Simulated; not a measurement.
# H7Na2Si2, PBE: a self-consistent calculation at fixed positions

Program: an electronic-structure code (development build), plane waves with its own PAW datasets. The cell is a crystal's, with a point defect. It was generated, and needn't be a real material.

## Input

Lengths are in Å, energies in eV and positions fractional. Keys for the starting density, mixing and convergence are left out.

```yaml
crystal:
  lattice:
    - [3.49225, 3.264615, 0.017104]
    - [3.444357, -3.212521, -0.032669]
    - [0.015614, -0.054306, -6.861009]
  atoms:
    - { symbol: H, position: [0.10387, 0.23514, 0.743367] }
    - { symbol: H, position: [0.840531, 0.812447, 0.269995] }
    - { symbol: H, position: [0.207005, 0.165299, 0.252186] }
    - { symbol: H, position: [0.757109, 0.813778, 0.759192] }
    - { symbol: H, position: [0.707569, 0.309951, 0.575759] }
    - { symbol: H, position: [0.339741, 0.697418, 0.076057] }
    - { symbol: H, position: [0.305196, 0.69365, 0.427215] }
    - { symbol: Na, position: [0.349345, 0.627023, 0.774034] }
    - { symbol: Na, position: [0.651809, 0.356147, 0.241344] }
    - { symbol: Si, position: [0.817863, 0.148703, 0.736901] }
    - { symbol: Si, position: [0.182581, 0.782353, 0.24442] }
kpoints:
  mp_grid: { grid: [4, 4, 3], shift: [0.5, 0.0, 0.5] }
magnetization:
  spin_polarized: false
scf:
  occupations: { method: gaussian, width: 0.1198 }
  lower_state_search: "off"
hamiltonian:
  pseudopotentials: { kind: paw }
  xc: pbe
basis:
  ecutwfc: 420
```

## Result

- Free energy: -4352.9937 eV per cell, -395.7267 eV per atom (its zero depends on the PAW datasets)
- Energy extrapolated to zero smearing: -4352.9835 eV per cell
- Valence electrons: 33
- k-points at the start of the run: 24
- Spin: not polarised

Electrons near each atom are the smooth valence density's integral over a sphere (radii in Å: H 0.66, Na 1.40, Si 1.40). The spheres may overlap, only waves up to 11 Å⁻¹ are summed, and the values aren't ionic charges.

| Atom | Electrons |
|---|---|
| H 1 | 0.74 |
| H 2 | 0.65 |
| H 3 | 0.61 |
| H 4 | 0.65 |
| H 5 | 0.77 |
| H 6 | 0.76 |
| H 7 | 0.76 |
| Na 8 | 8.24 |
| Na 9 | 8.21 |
| Si 10 | 3.76 |
| Si 11 | 3.81 |

Long-wave Fourier components of the smooth valence density, as its integral over the cell times exp(-iG·r), in electrons:

| h k l | d, Å | Re | Im |
|---|---|---|---|
| 0 0 1 | 6.860 | 0.63 | -0.51 |
| 1 0 0 | 4.769 | -6.51 | -0.33 |
| 0 1 0 | 4.699 | -7.93 | 0.40 |
| 1 0 -1 | 3.931 | -7.83 | -1.50 |
| 0 1 1 | 3.903 | -7.24 | 1.17 |
| 1 0 1 | 3.901 | 5.75 | -1.08 |
| 0 1 -1 | 3.850 | 5.49 | 1.23 |
| 1 1 0 | 3.468 | 17.0 | 0.80 |
| 0 0 2 | 3.430 | -18.1 | 0.68 |
| 1 -1 0 | 3.238 | -3.87 | 1.66 |
| 1 1 1 | 3.101 | -0.27 | -0.38 |
| 1 1 -1 | 3.089 | 1.68 | 0.43 |
| 1 -1 -1 | 2.946 | 14.6 | 0.01 |
| 1 -1 1 | 2.911 | -14.2 | 1.96 |

This state isn't known to be the ground state.
